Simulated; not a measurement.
# CuS, PBEsol: a self-consistent calculation at fixed positions

Program: an electronic-structure code (development build), plane waves with its own PAW datasets. The system is an isolated atom, molecule or cluster in a periodic box.

## Input

Lengths are in Å, energies in eV and positions fractional. Keys for the starting density, mixing and convergence are left out.

```yaml
crystal:
  lattice:
    - [10.037264, 0.0, 0.0]
    - [0.0, 12.570412, 0.0]
    - [0.0, 0.0, 12.048167]
  atoms:
    - { symbol: Cu, position: [0.03813, 0.205742, 0.92979] }
    - { symbol: S, position: [0.15586, 0.335306, 0.868958] }
kpoints:
  mp_grid: { grid: [1, 1, 1], shift: [0.0, 0.0, 0.0] }
magnetization:
  spin_polarized: false
scf:
  occupations: { method: cold, width: 0.0273 }
  lower_state_search: "off"
hamiltonian:
  pseudopotentials: { kind: paw }
  xc: pbesol
basis:
  ecutwfc: 420
```

## Result

- Free energy: -7469.4250 eV per cell, -3734.7125 eV per atom (its zero depends on the PAW datasets)
- Energy extrapolated to zero smearing: -7469.4219 eV per cell
- Valence electrons: 25
- k-points at the start of the run: 1
- Spin: not polarised

Electrons near each atom are the smooth valence density's integral over a sphere (radii in Å: Cu 1.40, S 1.32). The spheres may overlap, only waves up to 11 Å⁻¹ are summed, and the values aren't ionic charges.

| Atom | Electrons |
|---|---|
| Cu 1 | 18.18 |
| S 2 | 5.03 |

Long-wave Fourier components of the smooth valence density, as its integral over the cell times exp(-iG·r), in electrons:

| h k l | d, Å | Re | Im |
|---|---|---|---|
| 0 1 0 | 12.570 | 1.94 | -22.9 |
| 0 0 1 | 12.048 | 20.6 | 12.2 |
| 1 0 0 | 10.037 | 20.9 | -9.18 |
| 0 1 1 | 8.698 | 13.5 | -19.0 |
| 0 1 -1 | 8.698 | -8.55 | -19.0 |
| 1 1 0 | 7.844 | -4.96 | -18.3 |
| 1 -1 0 | 7.844 | 11.2 | 20.5 |
| 1 0 1 | 7.712 | 22.9 | 2.71 |
| 1 0 -1 | 7.712 | 12.6 | -16.7 |
| 1 1 1 | 6.573 | 4.76 | -19.7 |
| 1 1 -1 | 6.573 | -10.9 | -12.6 |
| 1 -1 1 | 6.573 | -0.59 | 22.3 |
| 1 -1 -1 | 6.573 | 19.3 | 11.6 |
| 0 2 0 | 6.285 | -17.5 | -4.69 |

This state isn't known to be the ground state.
